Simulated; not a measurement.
# P4Y4, PBE: a self-consistent calculation at fixed positions

Program: an electronic-structure code (development build), plane waves with its own PAW datasets. The cell is strained, with displaced atoms. It was generated, and needn't be a real material.

## Input

Lengths are in Å, energies in eV and positions fractional. Keys for the starting density, mixing and convergence are left out.

```yaml
crystal:
  lattice:
    - [-2.753091, 0.008467, 2.859561]
    - [2.45612, -5.26073, 2.545655]
    - [2.77075, 5.592294, 2.894154]
  atoms:
    - { symbol: P, position: [0.030619, 0.981728, 0.993978] }
    - { symbol: P, position: [0.002404, 0.503309, 0.522808] }
    - { symbol: P, position: [0.479611, 0.006625, 0.499118] }
    - { symbol: P, position: [0.526782, 0.499485, 0.00472] }
    - { symbol: "Y", position: [0.009049, 0.265943, 0.735947] }
    - { symbol: "Y", position: [0.024115, 0.747178, 0.229802] }
    - { symbol: "Y", position: [0.497301, 0.244936, 0.244725] }
    - { symbol: "Y", position: [0.488187, 0.759562, 0.742668] }
kpoints:
  mp_grid: { grid: [5, 3, 3], shift: [0.0, 0.0, 0.0] }
magnetization:
  spin_polarized: false
scf:
  occupations: { method: fermi_dirac }
  lower_state_search: "off"
hamiltonian:
  pseudopotentials: { kind: paw }
  xc: pbe
basis:
  ecutwfc: 420
```

## Result

- Free energy: -18428.8142 eV per cell, -2303.6018 eV per atom (its zero depends on the PAW datasets)
- Energy extrapolated to zero smearing: -18428.8007 eV per cell
- Valence electrons: 64
- k-points at the start of the run: 23
- Spin: not polarised

Electrons near each atom are the smooth valence density's integral over a sphere (radii in Å: P 1.39, Y 1.40). The spheres may overlap, only waves up to 11 Å⁻¹ are summed, and the values aren't ionic charges.

| Atom | Electrons |
|---|---|
| P 1 | 4.81 |
| P 2 | 4.83 |
| P 3 | 4.78 |
| P 4 | 4.79 |
| Y 5 | 9.14 |
| Y 6 | 9.08 |
| Y 7 | 9.01 |
| Y 8 | 9.12 |

Long-wave Fourier components of the smooth valence density, as its integral over the cell times exp(-iG·r), in electrons:

| h k l | d, Å | Re | Im |
|---|---|---|---|
| 0 0 1 | 6.442 | 0.26 | 0.66 |
| 0 1 0 | 5.937 | -0.25 | 0.40 |
| 0 1 -1 | 5.411 | 0.10 | 2.44 |
| 1 0 0 | 3.966 | -0.04 | -2.61 |
| 0 1 1 | 3.759 | -0.10 | 0.69 |
| 1 0 1 | 3.430 | 0.11 | 0.85 |
| 0 1 -2 | 3.368 | -0.39 | -0.84 |
| 1 1 0 | 3.344 | -0.37 | -0.74 |
| 1 0 -1 | 3.327 | 0.46 | -0.39 |
| 1 -1 0 | 3.254 | -2.20 | -1.42 |
| 0 0 2 | 3.221 | -13.9 | -3.95 |
| 1 -1 1 | 3.202 | -14.1 | -2.60 |
| 1 1 -1 | 3.196 | -13.8 | 2.82 |
| 0 2 -1 | 3.147 | 2.17 | 0.19 |

This state isn't known to be the ground state.
